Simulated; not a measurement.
# B2Tb, PBE: a self-consistent calculation at fixed positions

Program: an electronic-structure code (development build), plane waves with its own PAW datasets. The cell is strained, with displaced atoms. It was generated, and needn't be a real material.

## Input

Lengths are in Å, energies in eV and positions fractional. Keys for the starting density, mixing and convergence are left out.

```yaml
crystal:
  lattice:
    - [3.268465, -0.013634, 0.039085]
    - [-1.64604, 2.869985, -0.040353]
    - [0.046111, -0.028349, 3.879523]
  atoms:
    - { symbol: B, position: [0.346459, 0.681367, 0.504523] }
    - { symbol: B, position: [0.661497, 0.346782, 0.504465] }
    - { symbol: Tb, position: [0.007211, 0.010472, 0.999632] }
kpoints:
  mp_grid: { grid: [6, 6, 5], shift: [0.5, 0.5, 0.0] }
magnetization:
  spin_polarized: false
scf:
  occupations: { method: fermi_dirac }
  lower_state_search: "off"
hamiltonian:
  pseudopotentials: { kind: paw }
  xc: pbe
basis:
  ecutwfc: 420
```

## Result

- Free energy: -10251.9178 eV per cell, -3417.3059 eV per atom (its zero depends on the PAW datasets)
- Energy extrapolated to zero smearing: -10251.5768 eV per cell
- Valence electrons: 25
- k-points at the start of the run: 90
- Spin: not polarised

Electrons near each atom are the smooth valence density's integral over a sphere (radii in Å: B 1.15, Tb 1.40). The spheres may overlap, only waves up to 11 Å⁻¹ are summed, and the values aren't ionic charges.

| Atom | Electrons |
|---|---|
| B 1 | 2.94 |
| B 2 | 2.94 |
| Tb 3 | 17.09 |

Long-wave Fourier components of the smooth valence density, as the integral over the cell of the density times exp(-iG·r), in electrons:

| h k l | d, Å | Re | Im |
|---|---|---|---|
| 0 0 1 | 3.878 | 9.95 | 0.15 |
| 0 1 0 | 2.863 | 9.86 | -0.62 |
| 1 -1 0 | 2.848 | 9.97 | 0.15 |
| 1 0 0 | 2.828 | 9.65 | -0.47 |
| 1 -1 1 | 2.327 | 9.93 | 0.23 |
| 0 1 -1 | 2.319 | 9.95 | -0.67 |
| 1 0 1 | 2.300 | 9.95 | -0.44 |
| 0 1 1 | 2.288 | 9.77 | -0.67 |
| 1 0 -1 | 2.271 | 9.78 | -0.42 |
| 1 -1 -1 | 2.266 | 9.59 | 0.23 |
| 0 0 2 | 1.939 | 8.05 | -0.01 |
| 1 -2 0 | 1.654 | 5.82 | 0.52 |
| 1 1 0 | 1.642 | 5.76 | -0.64 |
| 2 -1 0 | 1.634 | 5.70 | -0.13 |

This state isn't known to be the ground state. Spin polarisation was switched off, and a magnetic state may lie much lower.
